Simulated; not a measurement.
# NiSe2, a composed functional: a self-consistent calculation at fixed positions

Program: an electronic-structure code (development build), plane waves with its own PAW datasets. The cell is a known structure type with other elements put in, at an estimated volume. It was generated, and needn't be a real material.

## Input

Lengths are in Å, energies in eV and positions fractional. Keys for the starting density, mixing and convergence are left out.

```yaml
crystal:
  lattice:
    - [1.870388, 3.239607, 0.0]
    - [-1.870388, 3.239607, 0.0]
    - [0.0, 0.0, 4.753052]
  atoms:
    - { symbol: Ni, position: [0.0, 0.0, 0.0] }
    - { symbol: Se, position: [0.3333, 0.3334, 0.25] }
    - { symbol: Se, position: [0.6667, 0.6666, 0.75] }
kpoints:
  mp_grid: { grid: [6, 6, 4], shift: [0.0, 0.0, 0.0] }
magnetization:
  spin_polarized: false
scf:
  occupations: { method: tetrahedron }
  lower_state_search: "off"
hamiltonian:
  pseudopotentials: { kind: paw }
  xc:
    exchange: { pbe: { weight: 1.0, kappa: 0.671, mu: 0.1048 } }
    correlation: lyp
basis:
  ecutwfc: 420
```

## Result

- Free energy: -16605.5007 eV per cell, -5535.1669 eV per atom (its zero depends on the PAW datasets)
- Valence electrons: 50
- k-points at the start of the run: 47
- Spin: not polarised

Electrons near each atom are the smooth valence density's integral over a sphere (radii in Å: Ni 1.38, Se 1.40). The spheres may overlap, only waves up to 11 Å⁻¹ are summed, and the values aren't ionic charges.

| Atom | Electrons |
|---|---|
| Ni 1 | 17.73 |
| Se 2 | 14.90 |
| Se 3 | 14.90 |

Long-wave Fourier components of the smooth valence density, as the integral over the cell of the density times exp(-iG·r), in electrons:

| h k l | d, Å | Re | Im |
|---|---|---|---|
| 0 0 1 | 4.753 | 15.9 | 0.00 |
| 0 1 0 | 3.240 | 2.72 | 0.00 |
| 1 0 0 | 3.240 | 2.74 | 0.00 |
| 1 1 0 | 3.240 | 2.74 | 0.00 |
| 0 1 1 | 2.677 | -4.57 | 0.00 |
| 0 1 -1 | 2.677 | 30.1 | 0.00 |
| 1 0 1 | 2.677 | -4.57 | 0.00 |
| 1 0 -1 | 2.677 | 30.1 | 0.00 |
| 1 1 1 | 2.677 | 30.1 | 0.00 |
| 1 1 -1 | 2.677 | -4.57 | 0.00 |
| 0 0 2 | 2.377 | -6.38 | 0.00 |
| 0 1 2 | 1.916 | 17.5 | 0.00 |
| 0 1 -2 | 1.916 | 17.5 | 0.00 |
| 1 0 2 | 1.916 | 17.5 | 0.00 |

This state isn't known to be the ground state. Spin polarisation was switched off, and a magnetic state may lie much lower.
